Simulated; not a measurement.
# Na3SO4F, PBE: a self-consistent calculation at fixed positions

Program: an electronic-structure code (development build), plane waves with its own PAW datasets. The cell is strained, with displaced atoms. It was generated, and needn't be a real material.

## Input

Lengths are in Å, energies in eV and positions fractional. Keys for the starting density, mixing and convergence are left out.

```yaml
crystal:
  lattice:
    - [4.846778, 0.001394, -0.004238]
    - [-0.150852, 4.844777, 0.002781]
    - [-0.156523, -0.154517, 4.839176]
  atoms:
    - { symbol: Na, position: [0.502511, 0.497958, 0.996693] }
    - { symbol: Na, position: [0.995542, 0.503756, 0.504038] }
    - { symbol: Na, position: [0.497417, 0.999175, 0.496209] }
    - { symbol: S, position: [0.491404, 0.490704, 0.497453] }
    - { symbol: O, position: [0.315896, 0.316964, 0.316535] }
    - { symbol: O, position: [0.668676, 0.664705, 0.324707] }
    - { symbol: O, position: [0.326409, 0.668505, 0.671673] }
    - { symbol: O, position: [0.665205, 0.325401, 0.677285] }
    - { symbol: F, position: [0.999906, 0.003727, 0.994056] }
kpoints:
  mp_grid: { grid: [4, 4, 4], shift: [0.5, 0.5, 0.0] }
magnetization:
  spin_polarized: false
scf:
  occupations: { method: fermi_dirac, width: 0.0922 }
  lower_state_search: "off"
hamiltonian:
  pseudopotentials: { kind: paw }
  xc: pbe
basis:
  ecutwfc: 420
```

## Result

- Free energy: -8436.9235 eV per cell, -937.4359 eV per atom (its zero depends on the PAW datasets)
- Energy extrapolated to zero smearing: -8436.9235 eV per cell
- Valence electrons: 64
- k-points at the start of the run: 32
- Spin: not polarised

Electrons near each atom are the smooth valence density's integral over a sphere (radii in Å: Na 1.40, S 1.32, O 0.95, F 0.96). The spheres may overlap, only waves up to 11 Å⁻¹ are summed, and the values aren't ionic charges.

| Atom | Electrons |
|---|---|
| Na 1 | 9.54 |
| Na 2 | 9.41 |
| Na 3 | 9.39 |
| S 4 | 10.87 |
| O 5 | 6.08 |
| O 6 | 6.05 |
| O 7 | 6.08 |
| O 8 | 6.07 |
| F 9 | 6.63 |

Long-wave Fourier components of the smooth valence density, as its integral over the cell times exp(-iG·r), in electrons:

| h k l | d, Å | Re | Im |
|---|---|---|---|
| 0 1 0 | 4.842 | -15.2 | -0.62 |
| 1 0 0 | 4.842 | -15.2 | -0.35 |
| 0 0 1 | 4.839 | -14.7 | 0.23 |
| 1 0 -1 | 3.483 | 6.19 | 0.08 |
| 1 -1 0 | 3.480 | 6.41 | -0.64 |
| 0 1 -1 | 3.478 | 6.11 | -0.17 |
| 1 1 0 | 3.370 | 5.74 | -0.19 |
| 0 1 1 | 3.370 | 5.59 | -0.73 |
| 1 0 1 | 3.366 | 5.50 | 0.43 |
| 1 -1 -1 | 2.828 | 21.3 | 12.1 |
| 1 1 -1 | 2.827 | 21.9 | -12.7 |
| 1 -1 1 | 2.822 | 21.3 | -11.5 |
| 1 1 1 | 2.708 | 20.0 | 12.3 |
| 0 2 0 | 2.421 | 15.9 | -0.77 |

This state isn't known to be the ground state.
